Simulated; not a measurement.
# Li2P2H4O4, PBEsol: a self-consistent calculation at fixed positions

Program: an electronic-structure code (development build), plane waves with its own PAW datasets. The cell is a slab in vacuum. It was generated, and needn't be a real material.

## Input

Lengths are in Å, energies in eV and positions fractional. Keys for the starting density, mixing and convergence are left out.

```yaml
crystal:
  lattice:
    - [5.269316, 0.0, 0.0]
    - [-2.578072, -4.755182, 0.0]
    - [0.0, 0.0, 16.108895]
  atoms:
    - { symbol: Li, position: [0.342143, 0.474256, 0.314169] }
    - { symbol: Li, position: [0.357559, 0.97521, 0.316784] }
    - { symbol: P, position: [0.862393, 0.94267, 0.20814] }
    - { symbol: P, position: [0.405918, 0.269201, 0.011768] }
    - { symbol: H, position: [0.875094, 0.743306, 0.148105] }
    - { symbol: H, position: [0.410187, 0.032801, 0.088818] }
    - { symbol: H, position: [0.40311, 0.387951, 0.094171] }
    - { symbol: H, position: [0.852291, 0.09955, 0.14162] }
    - { symbol: O, position: [0.094198, 0.087432, 0.258373] }
    - { symbol: O, position: [0.607692, 0.321948, 0.363785] }
    - { symbol: O, position: [0.555982, 0.819406, 0.240281] }
    - { symbol: O, position: [0.142923, 0.618295, 0.37584] }
kpoints:
  mp_grid: { grid: [4, 4, 1], shift: [0.0, 0.5, 0.0] }
magnetization:
  spin_polarized: true
scf:
  occupations: { method: gaussian, width: 0.062 }
hamiltonian:
  pseudopotentials: { kind: paw }
  xc: pbesol
basis:
  ecutwfc: 420
```

## Result

- Free energy: -4184.7176 eV per cell, -348.7265 eV per atom (its zero depends on the PAW datasets)
- Energy extrapolated to zero smearing: -4184.7145 eV per cell
- Valence electrons: 44
- k-points at the start of the run: 8
- Spin: collinear
- Total spin moment of the cell: about 2.0 μB

Electrons near each atom are the smooth valence density's integral over a sphere (radii in Å: Li 1.40, P 1.39, H 0.66, O 0.95). The spheres may overlap, only waves up to 11 Å⁻¹ are summed, and the values aren't ionic charges. The spin moments are the program's own, from other spheres that don't overlap.

| Atom | Electrons | Spin moment, μB |
|---|---|---|
| Li 1 | 3.37 | 0.00 |
| Li 2 | 3.57 | 0.01 |
| P 3 | 8.73 | 0.00 |
| P 4 | 4.21 | -0.11 |
| H 5 | 0.72 | 0.00 |
| H 6 | 0.53 | 0.02 |
| H 7 | 0.68 | 0.01 |
| H 8 | 0.80 | 0.00 |
| O 9 | 6.07 | 0.01 |
| O 10 | 5.23 | 1.15 |
| O 11 | 5.87 | 0.03 |
| O 12 | 5.24 | 1.15 |

Long-wave Fourier components of the smooth valence density, as its integral over the cell times exp(-iG·r), in electrons:

| h k l | d, Å | Re | Im |
|---|---|---|---|
| 0 0 1 | 16.109 | -1.57 | -33.5 |
| 0 0 2 | 8.054 | -15.0 | 9.04 |
| 0 0 3 | 5.370 | 11.9 | 4.79 |
| 0 1 0 | 4.755 | 4.13 | -1.55 |
| 1 0 0 | 4.632 | -4.98 | -4.69 |
| 1 -1 0 | 4.586 | 3.90 | -0.31 |
| 0 1 1 | 4.561 | 6.76 | -7.89 |
| 0 1 -1 | 4.561 | 3.34 | 3.49 |
| 1 0 1 | 4.452 | -3.98 | 3.33 |
| 1 0 -1 | 4.452 | 0.65 | -0.68 |
| 1 -1 1 | 4.411 | 10.4 | -2.70 |
| 1 -1 -1 | 4.411 | 4.31 | 4.25 |
| 0 1 2 | 4.095 | -7.07 | -12.9 |
| 0 1 -2 | 4.095 | -10.5 | 2.39 |

This state isn't known to be the ground state.
